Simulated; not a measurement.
# FeZn, r2SCAN: a self-consistent calculation at fixed positions

Program: an electronic-structure code (development build), plane waves with its own PAW datasets. The cell is a known structure type with other elements put in, at an estimated volume. It was generated, and needn't be a real material.

## Input

Lengths are in Å, energies in eV and positions fractional. Keys for the starting density, mixing and convergence are left out.

```yaml
crystal:
  lattice:
    - [0.0, 2.42856, 2.42856]
    - [2.42856, 0.0, 2.42856]
    - [2.42856, 2.42856, 0.0]
  atoms:
    - { symbol: Fe, position: [0.0, 0.0, 0.0] }
    - { symbol: Zn, position: [0.5, 0.5, 0.5] }
kpoints:
  mp_grid: { grid: [6, 6, 6], shift: [0.0, 0.0, 0.0] }
magnetization:
  spin_polarized: false
scf:
  occupations: { method: fermi_dirac }
  lower_state_search: "off"
hamiltonian:
  pseudopotentials: { kind: paw }
  xc: r2scan
basis:
  ecutwfc: 500
```

## Result

- Free energy: -7808.9621 eV per cell, -3904.4811 eV per atom (its zero depends on the PAW datasets)
- Energy extrapolated to zero smearing: -7808.8697 eV per cell
- Valence electrons: 28
- k-points at the start of the run: 16
- Spin: not polarised

Electrons near each atom are the smooth valence density's integral over a sphere (radii in Å: Fe 1.40, Zn 1.40). The spheres may overlap, only waves up to 11 Å⁻¹ are summed, and the values aren't ionic charges.

| Atom | Electrons |
|---|---|
| Fe 1 | 15.65 |
| Zn 2 | 11.65 |

Long-wave Fourier components of the smooth valence density, as its integral over the cell times exp(-iG·r), in electrons:

| h k l | d, Å | Re | Im |
|---|---|---|---|
| 0 0 1 | 2.804 | 2.86 | 0.00 |
| 0 1 0 | 2.804 | 2.86 | 0.00 |
| 1 0 0 | 2.804 | 2.86 | 0.00 |
| 1 1 1 | 2.804 | 2.86 | 0.00 |
| 0 1 1 | 2.429 | 17.3 | 0.00 |
| 1 0 1 | 2.429 | 17.3 | 0.00 |
| 1 1 0 | 2.429 | 17.3 | 0.00 |
| 0 1 -1 | 1.717 | 12.7 | 0.00 |
| 1 0 -1 | 1.717 | 12.7 | 0.00 |
| 1 1 2 | 1.717 | 12.7 | 0.00 |
| 1 -1 0 | 1.717 | 12.7 | 0.00 |
| 1 2 1 | 1.717 | 12.7 | 0.00 |
| 2 1 1 | 1.717 | 12.7 | 0.00 |
| 0 1 2 | 1.464 | 1.08 | 0.00 |

This state isn't known to be the ground state.
